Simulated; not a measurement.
# PRh2, PBE: a self-consistent calculation at fixed positions

Program: an electronic-structure code (development build), plane waves with its own PAW datasets. The cell is a known structure type with other elements put in, then strained and with its atoms displaced. It was generated, and needn't be a real material.

## Input

Lengths are in Å, energies in eV and positions fractional. Keys for the starting density, mixing and convergence are left out.

```yaml
crystal:
  lattice:
    - [0.00284, 2.736089, 2.720518]
    - [2.780274, -0.034111, 2.75747]
    - [2.720631, 2.713397, 0.025532]
  atoms:
    - { symbol: P, position: [0.997452, 0.991011, 0.003122] }
    - { symbol: Rh, position: [0.309641, 0.177054, 0.266615] }
    - { symbol: Rh, position: [0.782666, 0.662143, 0.793809] }
kpoints:
  mp_grid: { grid: [6, 6, 6], shift: [0.0, 0.0, 0.5] }
magnetization:
  spin_polarized: false
scf:
  occupations: { method: fermi_dirac }
  lower_state_search: "off"
hamiltonian:
  pseudopotentials: { kind: paw }
  xc: pbe
basis:
  ecutwfc: 420
```

## Result

- Free energy: -13563.2346 eV per cell, -4521.0782 eV per atom (its zero depends on the PAW datasets)
- Energy extrapolated to zero smearing: -13563.2189 eV per cell
- Valence electrons: 39
- k-points at the start of the run: 108
- Spin: not polarised

Electrons near each atom are the smooth valence density's integral over a sphere (radii in Å: P 1.39, Rh 1.40). The spheres may overlap, only waves up to 11 Å⁻¹ are summed, and the values aren't ionic charges.

| Atom | Electrons |
|---|---|
| P 1 | 5.79 |
| Rh 2 | 16.76 |
| Rh 3 | 16.73 |

Long-wave Fourier components of the smooth valence density, as the integral over the cell of the density times exp(-iG·r), in electrons:

| h k l | d, Å | Re | Im |
|---|---|---|---|
| 0 1 0 | 3.213 | 1.04 | -0.41 |
| 1 1 1 | 3.160 | 2.97 | 0.13 |
| 1 0 0 | 3.155 | 0.09 | 0.58 |
| 0 0 1 | 3.121 | 3.74 | -0.40 |
| 0 1 1 | 2.748 | -17.4 | -6.14 |
| 1 0 1 | 2.741 | -16.1 | 9.19 |
| 1 1 0 | 2.726 | -17.6 | -4.07 |
| 1 -1 0 | 1.961 | 9.28 | -9.20 |
| 1 2 1 | 1.958 | 11.3 | 6.51 |
| 0 1 -1 | 1.937 | 9.86 | 8.04 |
| 2 1 1 | 1.929 | 12.2 | -3.24 |
| 1 1 2 | 1.921 | 12.5 | -2.03 |
| 1 0 -1 | 1.914 | 12.4 | -1.22 |
| 0 2 1 | 1.676 | -0.07 | -0.03 |

This state isn't known to be the ground state.
